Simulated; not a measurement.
# AgI, a composed functional: a self-consistent calculation at fixed positions

Program: an electronic-structure code (development build), plane waves with its own PAW datasets. The cell matches entry 9011693 of the Crystallography Open Database, at 1.011 times its volume per atom.

## Input

Lengths are in Å, energies in eV and positions fractional. Keys for the starting density, mixing and convergence are left out.

```yaml
crystal:
  lattice:
    - [0.0, 3.2611846, 3.2611846]
    - [3.2611846, 0.0, 3.2611846]
    - [3.2611846, 3.2611846, 0.0]
  atoms:
    - { symbol: Ag, position: [0.25, 0.25, 0.25] }
    - { symbol: I, position: [0.0, 0.0, 0.0] }
kpoints:
  mp_grid: { grid: [5, 5, 5], shift: [0.0, 0.0, 0.0] }
magnetization:
  spin_polarized: false
scf:
  occupations: { method: gaussian, width: 0.2355 }
  lower_state_search: "off"
hamiltonian:
  pseudopotentials: { kind: paw }
  xc: { exchange: r2scan, correlation: pbe }
basis:
  ecutwfc: 500
```

## Result

- Free energy: -15131.7694 eV per cell, -7565.8847 eV per atom (its zero depends on the PAW datasets)
- Energy extrapolated to zero smearing: -15131.7694 eV per cell
- Valence electrons: 36
- k-points at the start of the run: 10
- Spin: not polarised

Electrons near each atom are the smooth valence density's integral over a sphere (radii in Å: Ag 1.40, I 1.40). The spheres may overlap, only waves up to 11 Å⁻¹ are summed, and the values aren't ionic charges.

| Atom | Electrons |
|---|---|
| Ag 1 | 17.99 |
| I 2 | 15.17 |

Long-wave Fourier components of the smooth valence density, as its integral over the cell times exp(-iG·r), in electrons:

| h k l | d, Å | Re | Im |
|---|---|---|---|
| 0 0 1 | 3.766 | 12.0 | -14.5 |
| 0 1 0 | 3.766 | 12.0 | -14.5 |
| 1 0 0 | 3.766 | 12.0 | -14.5 |
| 1 1 1 | 3.766 | 12.0 | 14.5 |
| 0 1 1 | 3.261 | -2.59 | 0.00 |
| 1 0 1 | 3.261 | -2.59 | 0.00 |
| 1 1 0 | 3.261 | -2.59 | 0.00 |
| 1 2 1 | 2.306 | 17.8 | 0.00 |
| 2 1 1 | 2.306 | 17.8 | 0.00 |
| 0 1 -1 | 2.306 | 17.8 | 0.00 |
| 1 0 -1 | 2.306 | 17.8 | 0.00 |
| 1 1 2 | 2.306 | 17.8 | 0.00 |
| 1 -1 0 | 2.306 | 17.8 | 0.00 |
| 0 1 2 | 1.967 | 6.29 | 8.25 |

This state isn't known to be the ground state.
